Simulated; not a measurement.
# La2Co2AlCS4Rh4, a composed functional: a self-consistent calculation at fixed positions

Program: an electronic-structure code (development build), plane waves with its own PAW datasets. The cell is a stack of two films. It was generated, and needn't be a real material.

## Input

Lengths are in Å, energies in eV and positions fractional. Keys for the starting density, mixing and convergence are left out.

```yaml
crystal:
  lattice:
    - [3.709023, 0.081909, -0.039785]
    - [-1.125931, -5.34866, 0.097445]
    - [-0.120204, -0.186503, 11.704296]
  atoms:
    - { symbol: La, position: [0.894234, 0.295283, 0.201726] }
    - { symbol: La, position: [0.612323, 0.788381, 0.37963] }
    - { symbol: Co, position: [0.353657, 0.231744, 0.435889] }
    - { symbol: Co, position: [0.140739, 0.858971, 0.156988] }
    - { symbol: Al, position: [0.616691, 0.731289, 0.047742] }
    - { symbol: C, position: [0.267434, 0.048895, 0.289709] }
    - { symbol: S, position: [0.929584, 0.746177, 0.65013] }
    - { symbol: S, position: [0.425603, 0.76442, 0.875644] }
    - { symbol: S, position: [0.415162, 0.249924, 0.724286] }
    - { symbol: S, position: [0.91013, 0.239149, 0.962843] }
    - { symbol: Rh, position: [0.419038, 0.509438, 0.574667] }
    - { symbol: Rh, position: [0.911831, 0.528021, 0.799745] }
    - { symbol: Rh, position: [0.403132, 0.997678, 0.576558] }
    - { symbol: Rh, position: [0.921558, 0.005166, 0.808635] }
kpoints:
  mp_grid: { grid: [5, 4, 2], shift: [0.5, 0.5, 0.0] }
magnetization:
  spin_polarized: false
scf:
  occupations: { method: cold, width: 0.0272 }
  lower_state_search: "off"
hamiltonian:
  pseudopotentials: { kind: paw }
  xc: { exchange: rpw86, correlation: lda }
basis:
  ecutwfc: 420
```

## Result

- Free energy: -53643.2259 eV per cell, -3831.6590 eV per atom (its zero depends on the PAW datasets)
- Energy extrapolated to zero smearing: -53643.2252 eV per cell
- Valence electrons: 155
- k-points at the start of the run: 20
- Spin: not polarised

Electrons near each atom are the smooth valence density's integral over a sphere (radii in Å: La 1.40, Co 1.39, Al 1.40, C 1.06, S 1.32, Rh 1.40). The spheres may overlap, only waves up to 11 Å⁻¹ are summed, and the values aren't ionic charges.

| Atom | Electrons |
|---|---|
| La 1 | 8.42 |
| La 2 | 8.51 |
| Co 3 | 17.47 |
| Co 4 | 17.05 |
| Al 5 | 2.42 |
| C 6 | 3.99 |
| S 7 | 6.25 |
| S 8 | 5.96 |
| S 9 | 5.99 |
| S 10 | 5.55 |
| Rh 11 | 16.80 |
| Rh 12 | 16.90 |
| Rh 13 | 16.96 |
| Rh 14 | 16.89 |

Long-wave Fourier components of the smooth valence density, as its integral over the cell times exp(-iG·r), in electrons:

| h k l | d, Å | Re | Im |
|---|---|---|---|
| 0 0 1 | 11.698 | -21.7 | 19.9 |
| 0 0 2 | 5.849 | -10.3 | -3.65 |
| 0 1 0 | 5.321 | 15.2 | 0.51 |
| 0 1 1 | 4.902 | 0.28 | 0.80 |
| 0 1 -1 | 4.787 | 4.38 | 22.1 |
| 0 1 2 | 3.999 | 9.70 | -10.9 |
| 0 0 3 | 3.899 | -37.0 | -0.38 |
| 0 1 -2 | 3.876 | -15.6 | -7.68 |
| 1 0 0 | 3.612 | -0.11 | -17.8 |
| 1 0 -1 | 3.465 | 54.6 | 15.4 |
| 1 0 1 | 3.438 | 25.4 | 22.8 |
| 1 -1 0 | 3.365 | 7.56 | -19.7 |
| 1 -1 -1 | 3.262 | -8.37 | 4.35 |
| 1 -1 1 | 3.206 | -22.1 | 8.39 |

This state isn't known to be the ground state.
